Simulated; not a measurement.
# Pt4Zr4Ge4, PBE: a self-consistent calculation at fixed positions

Program: an electronic-structure code (development build), plane waves with its own PAW datasets. The cell matches entry 8103046 of the Crystallography Open Database, at 1.008 times its volume per atom.

## Input

Lengths are in Å, energies in eV and positions fractional. Keys for the starting density, mixing and convergence are left out.

```yaml
crystal:
  lattice:
    - [6.67694809, 0.0, 0.0]
    - [0.0, 3.9864532, 0.0]
    - [0.0, 0.0, 7.68649791]
  atoms:
    - { symbol: Pt, position: [0.14473, 0.25, 0.06331] }
    - { symbol: Pt, position: [0.35527, 0.75, 0.56331] }
    - { symbol: Pt, position: [0.64473, 0.25, 0.43669] }
    - { symbol: Pt, position: [0.85527, 0.75, 0.93669] }
    - { symbol: Zr, position: [0.02709, 0.25, 0.68275] }
    - { symbol: Zr, position: [0.47291, 0.75, 0.18275] }
    - { symbol: Zr, position: [0.52709, 0.25, 0.81725] }
    - { symbol: Zr, position: [0.97291, 0.75, 0.31725] }
    - { symbol: Ge, position: [0.25502, 0.25, 0.3786] }
    - { symbol: Ge, position: [0.24498, 0.75, 0.8786] }
    - { symbol: Ge, position: [0.75502, 0.25, 0.1214] }
    - { symbol: Ge, position: [0.74498, 0.75, 0.6214] }
kpoints:
  mp_grid: { grid: [3, 5, 3], shift: [0.0, 0.0, 0.5] }
magnetization:
  spin_polarized: false
scf:
  occupations: { method: methfessel_paxton, width: 0.0243 }
hamiltonian:
  pseudopotentials: { kind: paw }
  xc: pbe
basis:
  ecutwfc: 420
```

## Result

- Free energy: -84019.2064 eV per cell, -7001.6005 eV per atom (its zero depends on the PAW datasets)
- Energy extrapolated to zero smearing: -84019.2063 eV per cell
- Valence electrons: 176
- k-points at the start of the run: 12
- Spin: not polarised

Electrons near each atom are the smooth valence density's integral over a sphere (radii in Å: Pt 1.40, Zr 1.40, Ge 1.40). The spheres may overlap, only waves up to 11 Å⁻¹ are summed, and the values aren't ionic charges.

| Atom | Electrons |
|---|---|
| Pt 1 | 17.21 |
| Pt 2 | 17.21 |
| Pt 3 | 17.21 |
| Pt 4 | 17.21 |
| Zr 5 | 10.01 |
| Zr 6 | 10.01 |
| Zr 7 | 10.01 |
| Zr 8 | 10.01 |
| Ge 9 | 13.46 |
| Ge 10 | 13.46 |
| Ge 11 | 13.46 |
| Ge 12 | 13.46 |

Long-wave Fourier components of the smooth valence density, as its integral over the cell times exp(-iG·r), in electrons:

| h k l | d, Å | Re | Im |
|---|---|---|---|
| 1 0 1 | 5.041 | 20.1 | 0.00 |
| 1 0 -1 | 5.041 | 20.1 | 0.00 |
| 0 0 2 | 3.843 | 18.7 | 0.00 |
| 0 1 1 | 3.539 | -22.8 | 0.00 |
| 0 1 -1 | 3.539 | 22.8 | 0.00 |
| 2 0 0 | 3.338 | -27.6 | 0.00 |
| 1 0 2 | 3.331 | 10.8 | 0.00 |
| 1 0 -2 | 3.331 | -10.8 | 0.00 |
| 1 1 1 | 3.127 | -2.47 | 0.00 |
| 1 1 -1 | 3.127 | -2.47 | 0.00 |
| 1 -1 1 | 3.127 | 2.47 | 0.00 |
| 1 -1 -1 | 3.127 | 2.47 | 0.00 |
| 2 0 1 | 3.062 | -7.63 | 0.00 |
| 2 0 -1 | 3.062 | 7.63 | 0.00 |

This state isn't known to be the ground state.
